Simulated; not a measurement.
# Ba2Pd2S2O2, r2SCAN0: a self-consistent calculation at fixed positions

Program: an electronic-structure code (development build), plane waves with its own PAW datasets. The cell is a known structure type with other elements put in, at an estimated volume. It was generated, and needn't be a real material.

## Input

Lengths are in Å, energies in eV and positions fractional. Keys for the starting density, mixing and convergence are left out.

```yaml
crystal:
  lattice:
    - [3.954318, 0.0, 0.0]
    - [1.977159, -6.414751, 0.0]
    - [0.0, 0.0, -6.105793]
  atoms:
    - { symbol: Ba, position: [0.39205, 0.2159, 0.75] }
    - { symbol: Ba, position: [0.60795, 0.7841, 0.25] }
    - { symbol: Pd, position: [0.09778, 0.80444, 0.75] }
    - { symbol: Pd, position: [0.90222, 0.19556, 0.25] }
    - { symbol: S, position: [0.69394, 0.61212, 0.75] }
    - { symbol: S, position: [0.30606, 0.38788, 0.25] }
    - { symbol: O, position: [0.0, 0.0, 0.0] }
    - { symbol: O, position: [0.0, 0.0, 0.5] }
kpoints:
  mp_grid: { grid: [3, 2, 2], shift: [0, 0, 0] }
magnetization:
  spin_polarized: false
scf:
  occupations: { method: fermi_dirac }
hamiltonian:
  pseudopotentials: { kind: paw }
  xc: r2scan0
basis:
  ecutwfc: 500
```

## Result

The hybrid ran on the mesh above. Its free energy and density were then corrected to a 5×3×3 mesh, by adding the change that an r2SCAN run showed between the two meshes.

- Free energy: -28850.5222 eV per cell, -3606.3153 eV per atom (its zero depends on the PAW datasets)
- Valence electrons: 80
- k-points at the start of the run: 8
- Spin: not polarised

Electrons near each atom are the smooth valence density's integral over a sphere (radii in Å: Ba 1.40, Pd 1.40, S 1.32, O 0.95). The spheres may overlap, only waves up to 11 Å⁻¹ are summed, and the values aren't ionic charges.

| Atom | Electrons |
|---|---|
| Ba 1 | 7.36 |
| Ba 2 | 7.36 |
| Pd 3 | 17.71 |
| Pd 4 | 17.71 |
| S 5 | 5.46 |
| S 6 | 5.46 |
| O 7 | 5.71 |
| O 8 | 5.71 |

Long-wave Fourier components of the smooth valence density, as its integral over the cell times exp(-iG·r), in electrons:

| h k l | d, Å | Re | Im |
|---|---|---|---|
| 0 1 0 | 6.415 | 17.7 | 0.00 |
| 0 1 1 | 4.423 | -21.5 | 0.00 |
| 0 1 -1 | 4.423 | 21.5 | 0.00 |
| 1 0 0 | 3.779 | 22.1 | 0.00 |
| 1 1 0 | 3.779 | 22.1 | 0.00 |
| 1 0 1 | 3.213 | 13.3 | 0.00 |
| 1 0 -1 | 3.213 | -13.3 | 0.00 |
| 1 1 1 | 3.213 | -13.3 | 0.00 |
| 1 1 -1 | 3.213 | 13.3 | 0.00 |
| 0 2 0 | 3.207 | -15.5 | 0.00 |
| 0 0 2 | 3.053 | -26.7 | 0.00 |
| 1 2 0 | 2.903 | 9.92 | 0.00 |
| 1 -1 0 | 2.903 | 9.92 | 0.00 |
| 0 2 1 | 2.840 | -6.72 | 0.00 |

This state isn't known to be the ground state.
